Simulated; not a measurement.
# Sb2Mn2, PBEsol: a self-consistent calculation at fixed positions

Program: an electronic-structure code (development build), plane waves with its own PAW datasets. The cell is strained, with displaced atoms. It was generated, and needn't be a real material.

## Input

Lengths are in Å, energies in eV and positions fractional. Keys for the starting density, mixing and convergence are left out.

```yaml
crystal:
  lattice:
    - [2.0125, 3.520619, 0.003187]
    - [-2.021618, 3.525883, -0.004645]
    - [0.011016, -0.001183, 5.683515]
  atoms:
    - { symbol: Sb, position: [0.326159, 0.322393, 0.263733] }
    - { symbol: Sb, position: [0.684444, 0.656148, 0.744679] }
    - { symbol: Mn, position: [0.978864, 0.024186, 0.99979], spin: 4.5, spin_axis: [1.0, 0.0, 0.0] }
    - { symbol: Mn, position: [0.997251, 0.998408, 0.507454], spin: 4.5, spin_axis: [1.0, 0.0, 0.0] }
kpoints:
  mp_grid: { grid: [5, 5, 3], shift: [0.0, 0.5, 0.5] }
magnetization:
  noncollinear: true
  spin_orbit: false
  spin_spiral: { q: [0.0, 0.0, 0.0] }
scf:
  occupations: { method: gaussian, width: 0.1775 }
hamiltonian:
  pseudopotentials: { kind: paw }
  xc: pbesol
basis:
  ecutwfc: 420
```

## Result

- Free energy: -20553.4487 eV per cell, -5138.3622 eV per atom (its zero depends on the PAW datasets)
- Energy extrapolated to zero smearing: -20553.4246 eV per cell
- Valence electrons: 60
- k-points at the start of the run: 38
- Spin: spinor wavefunctions

Electrons near each atom are the smooth valence density's integral over a sphere (radii in Å: Sb 1.40, Mn 1.40). The spheres may overlap, only waves up to 11 Å⁻¹ are summed, and the values aren't ionic charges. The spin moments are the program's own, under a smooth weight round each atom that overlaps its neighbours', so an atom can show some of a neighbour's spin and they needn't add up to the total. Each is in the spiral's frame at its atom.

| Atom | Electrons | Spin moment (x, y, z), μB |
|---|---|---|
| Sb 1 | 13.22 | -0.05, 0.00, 0.00 |
| Sb 2 | 13.25 | -0.04, 0.00, 0.00 |
| Mn 3 | 14.32 | 3.11, 0.00, 0.00 |
| Mn 4 | 14.44 | 2.93, 0.00, 0.00 |

Long-wave Fourier components of the smooth valence density, as its integral over the cell times exp(-iG·r), in electrons:

| h k l | d, Å | Re | Im |
|---|---|---|---|
| 0 0 1 | 5.684 | -1.51 | 0.68 |
| 1 1 0 | 3.523 | 11.3 | -0.30 |
| 0 1 0 | 3.505 | 12.6 | -2.29 |
| 1 0 0 | 3.497 | 13.9 | 1.99 |
| 1 1 -1 | 2.995 | -13.9 | -1.83 |
| 1 1 1 | 2.994 | 15.1 | 0.14 |
| 0 1 -1 | 2.988 | 15.6 | -0.71 |
| 1 0 1 | 2.983 | -15.5 | 2.63 |
| 0 1 1 | 2.978 | -14.8 | -1.78 |
| 1 0 -1 | 2.974 | 16.2 | 0.58 |
| 0 0 2 | 2.842 | 3.09 | -0.02 |
| 1 1 -2 | 2.212 | 25.0 | 1.56 |
| 1 1 2 | 2.212 | 22.5 | -0.79 |
| 0 1 -2 | 2.211 | 21.4 | 0.20 |

This state isn't known to be the ground state.
